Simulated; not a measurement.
# Au3In3La3, r2SCAN +U: a self-consistent calculation at fixed positions

Program: an electronic-structure code (development build), plane waves with its own PAW datasets. The cell is strained, with displaced atoms. It was generated, and needn't be a real material.

## Input

Lengths are in Å, energies in eV and positions fractional. Keys for the starting density, mixing and convergence are left out.

```yaml
crystal:
  lattice:
    - [7.948439, -0.042494, 0.008731]
    - [-4.011021, 6.846811, -0.002263]
    - [0.004875, 0.001356, 4.372394]
  atoms:
    - { symbol: Au, position: [0.994292, 0.980243, 0.546167] }
    - { symbol: In, position: [0.233223, 0.027937, 0.009009] }
    - { symbol: In, position: [0.772585, 0.730894, 0.032563] }
    - { symbol: In, position: [0.995352, 0.230977, 0.007788] }
    - { symbol: Au, position: [0.343223, 0.65719, 0.008049] }
    - { symbol: Au, position: [0.677586, 0.310668, 0.01879] }
    - { symbol: La, position: [0.586744, 0.975649, 0.493739] }
    - { symbol: La, position: [0.444435, 0.401452, 0.491767] }
    - { symbol: La, position: [0.023071, 0.611976, 0.470452] }
kpoints:
  mp_grid: { grid: [3, 3, 4], shift: [0.5, 0.0, 0.5] }
magnetization:
  spin_polarized: false
scf:
  occupations: { method: fermi_dirac, width: 0.0479 }
  lower_state_search: "off"
hamiltonian:
  pseudopotentials: { kind: paw }
  xc: r2scan
  hubbard:
    projectors: all-electron-ortho-atomic
    sites: [{ species: In, l: d, u_eff: 6.25 }]
basis:
  ecutwfc: 500
```

## Result

- Free energy: -75126.8917 eV per cell, -8347.4324 eV per atom (its zero depends on the PAW datasets)
- Energy extrapolated to zero smearing: -75126.8724 eV per cell
- Valence electrons: 129
- k-points at the start of the run: 18
- Spin: not polarised

Electrons near each atom are the smooth valence density's integral over a sphere (radii in Å: Au 1.40, In 1.40, La 1.40). The spheres may overlap, only waves up to 11 Å⁻¹ are summed, and the values aren't ionic charges.

| Atom | Electrons |
|---|---|
| Au 1 | 17.99 |
| In 2 | 11.55 |
| In 3 | 11.54 |
| In 4 | 11.47 |
| Au 5 | 17.87 |
| Au 6 | 17.91 |
| La 7 | 8.14 |
| La 8 | 8.15 |
| La 9 | 8.16 |

Eigenvalues of the Hubbard occupation matrices (for one spin):

- In 2 4d: 1.00 1.00 1.00 1.00 1.00
- In 3 4d: 1.00 1.00 1.00 1.00 1.00
- In 4 4d: 1.00 1.00 1.00 1.00 1.00

Long-wave Fourier components of the smooth valence density, as its integral over the cell times exp(-iG·r), in electrons:

| h k l | d, Å | Re | Im |
|---|---|---|---|
| 1 -1 0 | 6.901 | 8.55 | -2.38 |
| 1 0 0 | 6.837 | 7.43 | 2.29 |
| 0 1 0 | 6.825 | 7.38 | 0.44 |
| 0 0 1 | 4.372 | 25.6 | -3.13 |
| 2 -1 0 | 3.974 | 28.4 | -1.31 |
| 1 -2 0 | 3.967 | 27.3 | -11.1 |
| 1 1 0 | 3.931 | 28.1 | -3.60 |
| 1 -1 1 | 3.696 | -13.8 | 6.58 |
| 1 -1 -1 | 3.691 | -11.4 | -1.60 |
| 1 0 1 | 3.687 | -9.46 | 3.92 |
| 0 1 1 | 3.683 | -13.5 | -0.28 |
| 0 1 -1 | 3.681 | -14.2 | -11.0 |
| 1 0 -1 | 3.680 | -13.3 | -3.58 |
| 2 -2 0 | 3.450 | 1.38 | -8.89 |

This state isn't known to be the ground state.
